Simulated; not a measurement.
# Pb2Ti2O6, r2SCAN: a self-consistent calculation at fixed positions

Program: an electronic-structure code (development build), plane waves with its own PAW datasets. The cell matches entry 2107528 of the Crystallography Open Database, at 0.999 times its volume per atom.

## Input

Lengths are in Å, energies in eV and positions fractional. Keys for the starting density, mixing and convergence are left out.

```yaml
crystal:
  lattice:
    - [3.94856471, 0.0, 4.01433581]
    - [0.0, 3.94856471, 0.0]
    - [3.94856471, 0.0, -4.01433581]
  atoms:
    - { symbol: Pb, position: [0.0, 0.0, 0.0] }
    - { symbol: Pb, position: [0.5, 0.0, 0.5] }
    - { symbol: Ti, position: [0.0115, 0.5, 0.4885] }
    - { symbol: Ti, position: [0.5115, 0.5, 0.9885] }
    - { symbol: O, position: [0.2805, 0.5, 0.2195] }
    - { symbol: O, position: [0.7805, 0.5, 0.7195] }
    - { symbol: O, position: [0.0315, 0.0, 0.4685] }
    - { symbol: O, position: [0.5315, 0.0, 0.9685] }
    - { symbol: O, position: [0.2815, 0.5, 0.7185] }
    - { symbol: O, position: [0.7815, 0.5, 0.2185] }
kpoints:
  mp_grid: { grid: [3, 5, 3], shift: [0.0, 0.5, 0.0] }
magnetization:
  spin_polarized: true
scf:
  occupations: { method: methfessel_paxton, width: 0.2325 }
hamiltonian:
  pseudopotentials: { kind: paw }
  xc: r2scan
basis:
  ecutwfc: 500
```

## Result

- Free energy: -32271.6233 eV per cell, -3227.1623 eV per atom (its zero depends on the PAW datasets)
- Energy extrapolated to zero smearing: -32271.6233 eV per cell
- Valence electrons: 88
- k-points at the start of the run: 12
- Spin: collinear, with every site's spin moment under 0.01 μB

Electrons near each atom are the smooth valence density's integral over a sphere (radii in Å: Pb 1.40, Ti 1.40, O 0.95). The spheres may overlap, only waves up to 11 Å⁻¹ are summed, and the values aren't ionic charges.

| Atom | Electrons |
|---|---|
| Pb 1 | 11.77 |
| Pb 2 | 11.77 |
| Ti 3 | 11.81 |
| Ti 4 | 11.81 |
| O 5 | 5.72 |
| O 6 | 5.72 |
| O 7 | 5.73 |
| O 8 | 5.73 |
| O 9 | 5.73 |
| O 10 | 5.73 |

Long-wave Fourier components of the smooth valence density, as its integral over the cell times exp(-iG·r), in electrons:

| h k l | d, Å | Re | Im |
|---|---|---|---|
| 1 0 -1 | 4.014 | -7.69 | 6.49 |
| 0 1 0 | 3.949 | -8.68 | 0.00 |
| 1 0 1 | 3.949 | -8.68 | 0.00 |
| 0 0 2 | 2.815 | 19.3 | -1.29 |
| 1 1 -1 | 2.815 | 19.3 | 1.29 |
| 1 -1 -1 | 2.815 | 19.3 | 1.29 |
| 2 0 0 | 2.815 | 19.3 | 1.29 |
| 1 1 1 | 2.792 | 18.6 | 0.00 |
| 1 -1 1 | 2.792 | 18.6 | 0.00 |
| 0 1 2 | 2.292 | 19.7 | 6.75 |
| 0 1 -2 | 2.292 | 19.7 | -6.75 |
| 2 1 0 | 2.292 | 19.7 | -6.75 |
| 2 -1 0 | 2.292 | 19.7 | -6.75 |
| 2 0 -2 | 2.007 | 30.8 | -15.8 |

This state isn't known to be the ground state.
